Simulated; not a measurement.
# Mg2Ti4O10, a composed functional: a self-consistent calculation at fixed positions

Program: an electronic-structure code (development build), plane waves with its own PAW datasets. The cell matches entry 2002319 of the Crystallography Open Database, at 1.037 times its volume per atom.

## Input

Lengths are in Å, energies in eV and positions fractional. Keys for the starting density, mixing and convergence are left out.

```yaml
crystal:
  lattice:
    - [3.790315, 0.0, 0.0]
    - [1.895158, -4.922855, 0.0]
    - [0.0, 0.0, -10.110881]
  atoms:
    - { symbol: Mg, position: [0.1943, 0.6114, 0.75] }
    - { symbol: Mg, position: [0.8057, 0.3886, 0.25] }
    - { symbol: Ti, position: [0.1341, 0.7318, 0.4343] }
    - { symbol: Ti, position: [0.8659, 0.2682, 0.9343] }
    - { symbol: Ti, position: [0.8659, 0.2682, 0.5657] }
    - { symbol: Ti, position: [0.1341, 0.7318, 0.0657] }
    - { symbol: O, position: [0.7775, 0.445, 0.75] }
    - { symbol: O, position: [0.2225, 0.555, 0.25] }
    - { symbol: O, position: [0.0458, 0.9084, 0.886] }
    - { symbol: O, position: [0.9542, 0.0916, 0.386] }
    - { symbol: O, position: [0.9542, 0.0916, 0.114] }
    - { symbol: O, position: [0.0458, 0.9084, 0.614] }
    - { symbol: O, position: [0.313, 0.374, 0.9362] }
    - { symbol: O, position: [0.687, 0.626, 0.4362] }
    - { symbol: O, position: [0.687, 0.626, 0.0638] }
    - { symbol: O, position: [0.313, 0.374, 0.5638] }
kpoints:
  mp_grid: { grid: [5, 4, 2], shift: [0.0, 0.5, 0.5] }
magnetization:
  spin_polarized: false
scf:
  occupations: { method: fermi_dirac }
  lower_state_search: "off"
hamiltonian:
  pseudopotentials: { kind: paw }
  xc: { exchange: r2scan, correlation: pbesol }
basis:
  ecutwfc: 500
```

## Result

- Free energy: -19614.6722 eV per cell, -1225.9170 eV per atom (its zero depends on the PAW datasets)
- Energy extrapolated to zero smearing: -19614.6722 eV per cell
- Valence electrons: 128
- k-points at the start of the run: 10
- Spin: not polarised

Electrons near each atom are the smooth valence density's integral over a sphere (radii in Å: Mg 1.40, Ti 1.40, O 0.95). The spheres may overlap, only waves up to 11 Å⁻¹ are summed, and the values aren't ionic charges.

| Atom | Electrons |
|---|---|
| Mg 1 | 9.63 |
| Mg 2 | 9.63 |
| Ti 3 | 11.70 |
| Ti 4 | 11.70 |
| Ti 5 | 11.70 |
| Ti 6 | 11.70 |
| O 7 | 5.79 |
| O 8 | 5.79 |
| O 9 | 5.80 |
| O 10 | 5.80 |
| O 11 | 5.80 |
| O 12 | 5.80 |
| O 13 | 5.81 |
| O 14 | 5.81 |
| O 15 | 5.81 |
| O 16 | 5.81 |

Long-wave Fourier components of the smooth valence density, as its integral over the cell times exp(-iG·r), in electrons:

| h k l | d, Å | Re | Im |
|---|---|---|---|
| 0 0 2 | 5.055 | 16.2 | 0.00 |
| 0 1 0 | 4.923 | -24.4 | 0.00 |
| 0 1 1 | 4.426 | 5.71 | 0.00 |
| 0 1 -1 | 4.426 | -5.71 | 0.00 |
| 1 1 0 | 3.537 | 39.4 | 0.00 |
| 1 0 0 | 3.537 | 39.4 | 0.00 |
| 0 1 2 | 3.527 | 11.2 | 0.00 |
| 0 1 -2 | 3.527 | 11.2 | 0.00 |
| 1 1 1 | 3.339 | -5.73 | 0.00 |
| 1 1 -1 | 3.339 | 5.73 | 0.00 |
| 1 0 1 | 3.339 | 5.73 | 0.00 |
| 1 0 -1 | 3.339 | -5.73 | 0.00 |
| 1 0 2 | 2.898 | 3.72 | 0.00 |
| 1 0 -2 | 2.898 | 3.72 | 0.00 |

This state isn't known to be the ground state.
